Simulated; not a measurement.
# Pr2O2Br2, PBE: a self-consistent calculation at fixed positions

Program: an electronic-structure code (development build), plane waves with its own PAW datasets. The cell is a known structure type with other elements put in, at an estimated volume. It was generated, and needn't be a real material.

## Input

Lengths are in Å, energies in eV and positions fractional. Keys for the starting density, mixing and convergence are left out.

```yaml
crystal:
  lattice:
    - [4.188238, 0.0, 0.0]
    - [0.0, 4.188238, 0.0]
    - [0.0, 0.0, 7.040706]
  atoms:
    - { symbol: Pr, position: [0.0, 0.5, 0.18] }
    - { symbol: Pr, position: [0.5, 0.0, 0.82] }
    - { symbol: O, position: [0.0, 0.0, 0.0] }
    - { symbol: O, position: [0.5, 0.5, 0.0] }
    - { symbol: Br, position: [0.0, 0.5, 0.64] }
    - { symbol: Br, position: [0.5, 0.0, 0.36] }
kpoints:
  mp_grid: { grid: [4, 4, 3], shift: [0.5, 0.5, 0.5] }
magnetization:
  spin_polarized: false
scf:
  occupations: { method: cold, width: 0.0158 }
  lower_state_search: "off"
hamiltonian:
  pseudopotentials: { kind: paw }
  xc: pbe
basis:
  ecutwfc: 420
```

## Result

- Free energy: -20580.0991 eV per cell, -3430.0165 eV per atom (its zero depends on the PAW datasets)
- Energy extrapolated to zero smearing: -20580.0993 eV per cell
- Valence electrons: 52
- k-points at the start of the run: 6
- Spin: not polarised

Electrons near each atom are the smooth valence density's integral over a sphere (radii in Å: Pr 1.40, O 0.95, Br 1.40). The spheres may overlap, only waves up to 11 Å⁻¹ are summed, and the values aren't ionic charges.

| Atom | Electrons |
|---|---|
| Pr 1 | 10.35 |
| Pr 2 | 10.35 |
| O 3 | 5.63 |
| O 4 | 5.63 |
| Br 5 | 6.14 |
| Br 6 | 6.14 |

Long-wave Fourier components of the smooth valence density, as its integral over the cell times exp(-iG·r), in electrons:

| h k l | d, Å | Re | Im |
|---|---|---|---|
| 0 0 1 | 7.041 | 13.2 | 0.00 |
| 0 1 1 | 3.599 | 0.00 | 6.76 |
| 0 1 -1 | 3.599 | 0.00 | -6.76 |
| 1 0 1 | 3.599 | 0.00 | -6.76 |
| 1 0 -1 | 3.599 | 0.00 | 6.76 |
| 0 0 2 | 3.520 | -0.12 | 0.00 |
| 1 1 0 | 2.962 | -7.62 | 0.00 |
| 1 -1 0 | 2.962 | -7.62 | 0.00 |
| 1 1 1 | 2.730 | 7.39 | 0.00 |
| 1 1 -1 | 2.730 | 7.39 | 0.00 |
| 1 -1 1 | 2.730 | 7.39 | 0.00 |
| 1 -1 -1 | 2.730 | 7.39 | 0.00 |
| 0 1 2 | 2.695 | 0.00 | 11.9 |
| 0 1 -2 | 2.695 | 0.00 | -11.9 |

This state isn't known to be the ground state.
